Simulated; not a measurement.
# As8Pa4, a composed functional: a self-consistent calculation at fixed positions

Program: an electronic-structure code (development build), plane waves with its own PAW datasets. The cell is strained, with displaced atoms. It was generated, and needn't be a real material.

## Input

Lengths are in Å, energies in eV and positions fractional. Keys for the starting density, mixing and convergence are left out.

```yaml
crystal:
  lattice:
    - [8.028687, 0.16651, -0.225053]
    - [0.083255, 4.02522, -0.083575]
    - [-0.23047, -0.171173, 8.0209]
  atoms:
    - { symbol: As, position: [0.999894, 0.467079, 0.326309] }
    - { symbol: As, position: [0.475864, 0.529778, 0.354888] }
    - { symbol: As, position: [0.250959, 0.062676, 0.658224] }
    - { symbol: As, position: [0.738504, 0.017749, 0.690562] }
    - { symbol: As, position: [0.008787, 0.023272, 0.002329] }
    - { symbol: As, position: [0.499986, 0.009077, 0.005091] }
    - { symbol: As, position: [0.244245, 0.526419, 0.011475] }
    - { symbol: As, position: [0.756635, 0.505502, 0.995662] }
    - { symbol: Pa, position: [0.022602, 0.518312, 0.743175] }
    - { symbol: Pa, position: [0.492297, 0.460635, 0.724207] }
    - { symbol: Pa, position: [0.245857, 0.011169, 0.271872] }
    - { symbol: Pa, position: [0.791659, 0.00647, 0.273469] }
kpoints:
  mp_grid: { grid: [3, 5, 3], shift: [0.0, 0.0, 0.0] }
magnetization:
  spin_polarized: false
scf:
  occupations: { method: gaussian, width: 0.0243 }
  lower_state_search: "off"
hamiltonian:
  pseudopotentials: { kind: paw }
  xc: { exchange: { b88: 0.32, rpbe: 0.68 }, correlation: pbe }
basis:
  ecutwfc: 420
```

## Result

- Free energy: -93623.3649 eV per cell, -7801.9471 eV per atom (its zero depends on the PAW datasets)
- Energy extrapolated to zero smearing: -93623.3633 eV per cell
- Valence electrons: 172
- k-points at the start of the run: 23
- Spin: not polarised

Electrons near each atom are the smooth valence density's integral over a sphere (radii in Å: As 1.40, Pa 1.40). The spheres may overlap, only waves up to 11 Å⁻¹ are summed, and the values aren't ionic charges.

| Atom | Electrons |
|---|---|
| As 1 | 14.54 |
| As 2 | 14.20 |
| As 3 | 14.45 |
| As 4 | 14.24 |
| As 5 | 14.32 |
| As 6 | 14.04 |
| As 7 | 14.28 |
| As 8 | 14.12 |
| Pa 9 | 9.81 |
| Pa 10 | 9.84 |
| Pa 11 | 9.87 |
| Pa 12 | 9.79 |

Long-wave Fourier components of the smooth valence density, as its integral over the cell times exp(-iG·r), in electrons:

| h k l | d, Å | Re | Im |
|---|---|---|---|
| 1 0 0 | 8.014 | 3.15 | -5.43 |
| 0 0 1 | 8.006 | 22.8 | 0.07 |
| 1 0 -1 | 5.828 | 6.77 | 7.89 |
| 1 0 1 | 5.513 | 1.41 | -1.77 |
| 0 1 0 | 4.020 | -0.26 | -7.92 |
| 2 0 0 | 4.007 | 0.26 | 2.70 |
| 0 0 2 | 4.003 | -3.88 | 1.25 |
| 2 0 -1 | 3.666 | -9.28 | 11.4 |
| 1 0 -2 | 3.663 | -0.81 | -3.78 |
| 0 1 -1 | 3.652 | -3.05 | -10.0 |
| 1 1 0 | 3.652 | -1.77 | -0.34 |
| 1 -1 0 | 3.538 | 1.32 | 5.57 |
| 0 1 1 | 3.536 | 6.25 | 16.3 |
| 2 0 1 | 3.506 | 6.65 | -18.2 |

This state isn't known to be the ground state.
